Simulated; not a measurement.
# Ir3LuB2, HSE06: a self-consistent calculation at fixed positions

Program: an electronic-structure code (development build), plane waves with its own PAW datasets. The cell is a known structure type with other elements put in, then strained and with its atoms displaced. It was generated, and needn't be a real material.

## Input

Lengths are in Å, energies in eV and positions fractional. Keys for the starting density, mixing and convergence are left out.

```yaml
crystal:
  lattice:
    - [2.677176, 4.695357, -0.000929]
    - [-2.685205, 4.699992, -0.03235]
    - [0.018625, -0.011389, 3.199274]
  atoms:
    - { symbol: Ir, position: [0.511083, 0.481378, 0.485087] }
    - { symbol: Ir, position: [0.524097, 0.023034, 0.562223] }
    - { symbol: Ir, position: [0.026306, 0.493837, 0.514167] }
    - { symbol: Lu, position: [0.022087, 0.966996, 0.996087] }
    - { symbol: B, position: [0.367756, 0.299525, 0.060022] }
    - { symbol: B, position: [0.676364, 0.65949, 0.02725] }
kpoints:
  mp_grid: { grid: [2, 2, 4], shift: [0, 0, 0] }
magnetization:
  spin_polarized: false
scf:
  occupations: { method: fermi_dirac, width: 0.0165 }
hamiltonian:
  pseudopotentials: { kind: paw }
  xc: hse06
basis:
  ecutwfc: 420
```

## Result

The hybrid ran on the mesh above. Its free energy and density were then corrected to a 4×4×6 mesh, by adding the change that a PBE run showed between the two meshes.

- Free energy: -50858.8608 eV per cell, -8476.4768 eV per atom (its zero depends on the PAW datasets)
- Valence electrons: 82
- k-points at the start of the run: 12
- Spin: not polarised

Electrons near each atom are the smooth valence density's integral over a sphere (radii in Å: Ir 1.40, Lu 1.40, B 1.15). The spheres may overlap, only waves up to 11 Å⁻¹ are summed, and the values aren't ionic charges.

| Atom | Electrons |
|---|---|
| Ir 1 | 16.47 |
| Ir 2 | 16.57 |
| Ir 3 | 16.33 |
| Lu 4 | 22.86 |
| B 5 | 3.48 |
| B 6 | 2.90 |

Long-wave Fourier components of the smooth valence density, as the integral over the cell of the density times exp(-iG·r), in electrons:

| h k l | d, Å | Re | Im |
|---|---|---|---|
| 1 1 0 | 4.698 | 5.85 | 7.80 |
| 0 1 0 | 4.660 | 5.14 | 0.00 |
| 1 0 0 | 4.654 | 4.79 | -1.81 |
| 0 0 1 | 3.199 | -10.2 | 3.55 |
| 1 2 0 | 2.706 | 9.51 | 6.33 |
| 2 1 0 | 2.702 | 8.65 | -2.50 |
| 1 -1 0 | 2.681 | 8.15 | -5.82 |
| 0 1 -1 | 2.654 | 23.9 | 1.65 |
| 1 1 -1 | 2.653 | 23.2 | 1.29 |
| 1 0 1 | 2.644 | 22.1 | -3.30 |
| 1 1 1 | 2.635 | 21.4 | -6.85 |
| 1 0 -1 | 2.628 | 22.8 | -1.45 |
| 0 1 1 | 2.621 | 23.8 | 9.64 |
| 2 2 0 | 2.349 | 34.0 | -3.30 |

This state isn't known to be the ground state.
